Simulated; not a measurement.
# CrN, PBE +U: a self-consistent calculation at fixed positions

Program: an electronic-structure code (development build), plane waves with its own PAW datasets. The cell is a known structure type with other elements put in, at an estimated volume. It was generated, and needn't be a real material.

## Input

Lengths are in Å, energies in eV and positions fractional. Keys for the starting density, mixing and convergence are left out.

```yaml
crystal:
  lattice:
    - [0.0, 2.2531137, 2.2531137]
    - [2.2531137, 0.0, 2.2531137]
    - [2.2531137, 2.2531137, 0.0]
  atoms:
    - { symbol: Cr, position: [0.0, 0.0, 0.0], spin: 3.0 }
    - { symbol: "N", position: [0.25, 0.25, 0.25] }
kpoints:
  mp_grid: { grid: [7, 7, 7], shift: [0.0, 0.0, 0.0] }
magnetization:
  spin_polarized: true
scf:
  occupations: { method: fermi_dirac }
hamiltonian:
  pseudopotentials: { kind: paw }
  xc: pbe
  hubbard:
    projectors: all-electron-ortho-atomic
    sites: [{ species: Cr, l: d, u_eff: 4.12 }]
basis:
  ecutwfc: 420
```

## Result

- Free energy: -3759.4434 eV per cell, -1879.7217 eV per atom (its zero depends on the PAW datasets)
- Energy extrapolated to zero smearing: -3759.4316 eV per cell
- Valence electrons: 19
- k-points at the start of the run: 20
- Spin: collinear
- Total spin moment of the cell: about 3.0 μB

Electrons near each atom are the smooth valence density's integral over a sphere (radii in Å: Cr 1.40, N 1.02). The spheres may overlap, only waves up to 11 Å⁻¹ are summed, and the values aren't ionic charges. The spin moments are the program's own, from other spheres that don't overlap.

| Atom | Electrons | Spin moment, μB |
|---|---|---|
| Cr 1 | 14.02 | 2.64 |
| N 2 | 5.02 | -0.41 |

Eigenvalues of the Hubbard occupation matrices (spin up; spin down):

- Cr 1 3d: 0.71 0.71 0.71 0.94 0.94; 0.07 0.07 0.15 0.15 0.15

Long-wave Fourier components of the smooth valence density, as its integral over the cell times exp(-iG·r), in electrons:

| h k l | d, Å | Re | Im |
|---|---|---|---|
| 0 0 1 | 2.602 | 8.45 | -3.06 |
| 0 1 0 | 2.602 | 8.45 | -3.06 |
| 1 0 0 | 2.602 | 8.45 | -3.06 |
| 1 1 1 | 2.602 | 8.45 | 3.06 |
| 0 1 1 | 2.253 | 5.01 | 0.00 |
| 1 0 1 | 2.253 | 5.01 | 0.00 |
| 1 1 0 | 2.253 | 5.01 | 0.00 |
| 0 1 -1 | 1.593 | 6.21 | 0.00 |
| 1 0 -1 | 1.593 | 6.21 | 0.00 |
| 1 1 2 | 1.593 | 6.21 | 0.00 |
| 1 2 1 | 1.593 | 6.21 | 0.00 |
| 1 -1 0 | 1.593 | 6.21 | 0.00 |
| 2 1 1 | 1.593 | 6.21 | 0.00 |
| 0 1 2 | 1.359 | 3.75 | 0.71 |

This state isn't known to be the ground state.
